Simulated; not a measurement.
# H8N4Na4As, PBE: a self-consistent calculation at fixed positions

Program: an electronic-structure code (development build), plane waves with its own PAW datasets. The cell is a crystal's, with a point defect. It was generated, and needn't be a real material.

## Input

Lengths are in Å, energies in eV and positions fractional. Keys for the starting density, mixing and convergence are left out.

```yaml
crystal:
  lattice:
    - [-4.896475, 0.035061, 4.236823]
    - [4.587138, 0.05111, 3.893409]
    - [-0.145293, 5.283938, 4.121002]
  atoms:
    - { symbol: H, position: [0.32401, 0.410731, 0.89127] }
    - { symbol: H, position: [0.295487, 0.217427, 0.114633] }
    - { symbol: H, position: [0.587442, 0.670561, 0.107372] }
    - { symbol: H, position: [0.779832, 0.702935, 0.890111] }
    - { symbol: H, position: [0.419855, 0.840226, 0.613992] }
    - { symbol: H, position: [0.445402, 0.031168, 0.388779] }
    - { symbol: H, position: [0.158693, 0.578807, 0.387937] }
    - { symbol: H, position: [0.964607, 0.540135, 0.61453] }
    - { symbol: "N", position: [0.243917, 0.243167, 0.999084] }
    - { symbol: "N", position: [0.765399, 0.761909, 0.997128] }
    - { symbol: "N", position: [0.508923, 0.009678, 0.508317] }
    - { symbol: "N", position: [0.982762, 0.487697, 0.500743] }
    - { symbol: Na, position: [0.853774, 0.853355, 0.293732] }
    - { symbol: Na, position: [0.145913, 0.143115, 0.716243] }
    - { symbol: Na, position: [0.898599, 0.402511, 0.206637] }
    - { symbol: Na, position: [0.60356, 0.1039, 0.787818] }
    - { symbol: As, position: [0.488109, 0.554813, 0.975819] }
kpoints:
  mp_grid: { grid: [4, 4, 4], shift: [0.0, 0.0, 0.0] }
magnetization:
  spin_polarized: false
scf:
  occupations: { method: fermi_dirac }
  lower_state_search: "off"
hamiltonian:
  pseudopotentials: { kind: paw }
  xc: pbe
basis:
  ecutwfc: 420
```

## Result

- Free energy: -12461.1547 eV per cell, -733.0091 eV per atom (its zero depends on the PAW datasets)
- Energy extrapolated to zero smearing: -12461.0661 eV per cell
- Valence electrons: 79
- k-points at the start of the run: 36
- Spin: not polarised

Electrons near each atom are the smooth valence density's integral over a sphere (radii in Å: H 0.66, N 1.02, Na 1.40, As 1.40). The spheres may overlap, only waves up to 11 Å⁻¹ are summed, and the values aren't ionic charges.

| Atom | Electrons |
|---|---|
| H 1 | 1.35 |
| H 2 | 1.18 |
| H 3 | 1.16 |
| H 4 | 1.31 |
| H 5 | 1.27 |
| H 6 | 0.97 |
| H 7 | 1.09 |
| H 8 | 1.22 |
| N 9 | 5.52 |
| N 10 | 5.47 |
| N 11 | 5.36 |
| N 12 | 5.40 |
| Na 13 | 8.29 |
| Na 14 | 8.30 |
| Na 15 | 8.30 |
| Na 16 | 8.34 |
| As 17 | 14.53 |

Long-wave Fourier components of the smooth valence density, as its integral over the cell times exp(-iG·r), in electrons:

| h k l | d, Å | Re | Im |
|---|---|---|---|
| 1 0 1 | 5.495 | -3.71 | -12.9 |
| 1 0 0 | 5.428 | -4.11 | 7.97 |
| 0 0 1 | 5.240 | 12.8 | 2.51 |
| 0 1 1 | 5.213 | -3.80 | 11.9 |
| 0 1 0 | 5.130 | -3.49 | -4.26 |
| 1 -1 0 | 4.732 | 11.3 | 4.51 |
| 1 1 1 | 4.056 | 12.3 | -1.23 |
| 1 -1 -1 | 3.520 | 23.2 | 3.10 |
| 1 -1 1 | 3.504 | 21.8 | 5.90 |
| 1 1 2 | 3.241 | -13.2 | 0.76 |
| 2 0 1 | 3.199 | 19.7 | 2.87 |
| 1 1 0 | 3.175 | -14.8 | -2.78 |
| 1 0 2 | 3.084 | -20.9 | -14.4 |
| 1 0 -1 | 3.049 | -21.5 | 12.4 |

This state isn't known to be the ground state.
